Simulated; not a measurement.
# Ti2Se4, r2SCAN +U: a self-consistent calculation at fixed positions

Program: an electronic-structure code (development build), plane waves with its own PAW datasets. The cell is a known structure type with other elements put in, at an estimated volume. It was generated, and needn't be a real material.

## Input

Lengths are in Å, energies in eV and positions fractional. Keys for the starting density, mixing and convergence are left out.

```yaml
crystal:
  lattice:
    - [4.85171241, 0.0, 0.0]
    - [0.0, 5.84435135, 0.0]
    - [0.0, 0.0, 3.6218549]
  atoms:
    - { symbol: Ti, position: [0.0, 0.0, 0.0] }
    - { symbol: Ti, position: [0.5, 0.5, 0.5] }
    - { symbol: Se, position: [0.2127, 0.3701, 0.0] }
    - { symbol: Se, position: [0.7873, 0.6299, 0.0] }
    - { symbol: Se, position: [0.7127, 0.1299, 0.5] }
    - { symbol: Se, position: [0.2873, 0.8701, 0.5] }
  symmetry: { detect: false, time_reversal: true }
kpoints:
  mp_grid: { grid: [4, 3, 5], shift: [0.0, 0.0, 0.0] }
magnetization:
  spin_polarized: true
scf:
  occupations: { method: methfessel_paxton, width: 0.0121 }
  lower_state_search: "off"
hamiltonian:
  pseudopotentials: { kind: paw }
  xc: r2scan
  hubbard:
    projectors: all-electron-ortho-atomic
    sites: [{ species: Ti, l: d, u_eff: 6.67 }]
basis:
  ecutwfc: 500
```

## Result

- Free energy: -26915.0542 eV per cell, -4485.8424 eV per atom (its zero depends on the PAW datasets)
- Energy extrapolated to zero smearing: -26915.0542 eV per cell
- Valence electrons: 88
- k-points at the start of the run: 31
- Spin: collinear
- Total spin moment of the cell: about 4.0 μB

Electrons near each atom are the smooth valence density's integral over a sphere (radii in Å: Ti 1.40, Se 1.40). The spheres may overlap, only waves up to 11 Å⁻¹ are summed, and the values aren't ionic charges. The spin moments are the program's own, from other spheres that don't overlap.

| Atom | Electrons | Spin moment, μB |
|---|---|---|
| Ti 1 | 11.53 | 1.36 |
| Ti 2 | 11.53 | 1.36 |
| Se 3 | 15.42 | 0.04 |
| Se 4 | 15.42 | 0.04 |
| Se 5 | 15.42 | 0.04 |
| Se 6 | 15.42 | 0.04 |

Long-wave Fourier components of the smooth valence density, as the integral over the cell of the density times exp(-iG·r), in electrons:

| h k l | d, Å | Re | Im |
|---|---|---|---|
| 1 1 0 | 3.733 | 9.29 | 0.00 |
| 1 -1 0 | 3.733 | 9.29 | 0.00 |
| 0 1 1 | 3.079 | -15.3 | 0.00 |
| 0 1 -1 | 3.079 | -15.3 | 0.00 |
| 0 2 0 | 2.922 | 11.7 | 0.00 |
| 1 0 1 | 2.902 | 24.3 | 0.00 |
| 1 0 -1 | 2.902 | 24.3 | 0.00 |
| 1 1 1 | 2.599 | -28.0 | 0.00 |
| 1 1 -1 | 2.599 | -28.0 | 0.00 |
| 1 -1 1 | 2.599 | 28.0 | 0.00 |
| 1 -1 -1 | 2.599 | 28.0 | 0.00 |
| 1 2 0 | 2.503 | 37.1 | 0.00 |
| 1 -2 0 | 2.503 | -37.1 | 0.00 |
| 2 0 0 | 2.426 | -21.4 | 0.00 |

This state isn't known to be the ground state.
